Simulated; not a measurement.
# K4Ge2B4, PBE: a self-consistent calculation at fixed positions

Program: an electronic-structure code (development build), plane waves with its own PAW datasets. The cell is a known structure type with other elements put in, then strained and with its atoms displaced. It was generated, and needn't be a real material.

## Input

Lengths are in Å, energies in eV and positions fractional. Keys for the starting density, mixing and convergence are left out.

```yaml
crystal:
  lattice:
    - [-0.001556, -0.006109, 6.003131]
    - [6.075343, -3.212567, 3.003264]
    - [6.0753, 3.209542, -3.006424]
  atoms:
    - { symbol: K, position: [0.333777, 0.027266, 0.678336] }
    - { symbol: K, position: [0.6568, 0.992225, 0.298411] }
    - { symbol: K, position: [0.169118, 0.685946, 0.013786] }
    - { symbol: K, position: [0.824094, 0.305285, 0.986259] }
    - { symbol: Ge, position: [0.27914, 0.488833, 0.518104] }
    - { symbol: Ge, position: [0.750238, 0.524092, 0.478842] }
    - { symbol: B, position: [0.29602, 0.782653, 0.410262] }
    - { symbol: B, position: [0.638902, 0.244247, 0.555738] }
    - { symbol: B, position: [0.178189, 0.417173, 0.763571] }
    - { symbol: B, position: [0.87213, 0.553822, 0.239793] }
kpoints:
  mp_grid: { grid: [4, 3, 3], shift: [0.5, 0.5, 0.5] }
magnetization:
  spin_polarized: false
scf:
  occupations: { method: fermi_dirac }
  lower_state_search: "off"
hamiltonian:
  pseudopotentials: { kind: paw }
  xc: pbe
basis:
  ecutwfc: 420
```

## Result

- Free energy: -15355.8400 eV per cell, -1535.5840 eV per atom (its zero depends on the PAW datasets)
- Energy extrapolated to zero smearing: -15355.7186 eV per cell
- Valence electrons: 76
- k-points at the start of the run: 18
- Spin: not polarised

Electrons near each atom are the smooth valence density's integral over a sphere (radii in Å: K 1.40, Ge 1.40, B 1.15). The spheres may overlap, only waves up to 11 Å⁻¹ are summed, and the values aren't ionic charges.

| Atom | Electrons |
|---|---|
| K 1 | 7.89 |
| K 2 | 7.88 |
| K 3 | 7.87 |
| K 4 | 7.88 |
| Ge 5 | 13.38 |
| Ge 6 | 13.09 |
| B 7 | 2.39 |
| B 8 | 2.43 |
| B 9 | 2.47 |
| B 10 | 2.41 |

Long-wave Fourier components of the smooth valence density, as its integral over the cell times exp(-iG·r), in electrons:

| h k l | d, Å | Re | Im |
|---|---|---|---|
| 0 1 1 | 6.075 | 20.3 | -0.80 |
| 0 1 0 | 5.675 | -19.2 | -0.55 |
| 0 0 1 | 5.672 | -19.4 | -1.14 |
| 1 0 -1 | 5.383 | -1.33 | 1.57 |
| 1 1 0 | 5.381 | -0.26 | 1.57 |
| 1 1 -1 | 4.388 | 4.15 | 0.46 |
| 1 0 0 | 4.379 | -2.40 | -0.65 |
| 1 0 -2 | 3.557 | 15.6 | -1.08 |
| 1 2 0 | 3.557 | -10.3 | -0.38 |
| 1 -1 -1 | 3.554 | -15.2 | -0.35 |
| 1 1 1 | 3.551 | 11.7 | 0.51 |
| 0 2 1 | 3.426 | -30.2 | 0.50 |
| 0 1 2 | 3.424 | -30.8 | -0.46 |
| 1 -1 -2 | 3.358 | -1.17 | -0.76 |

This state isn't known to be the ground state.
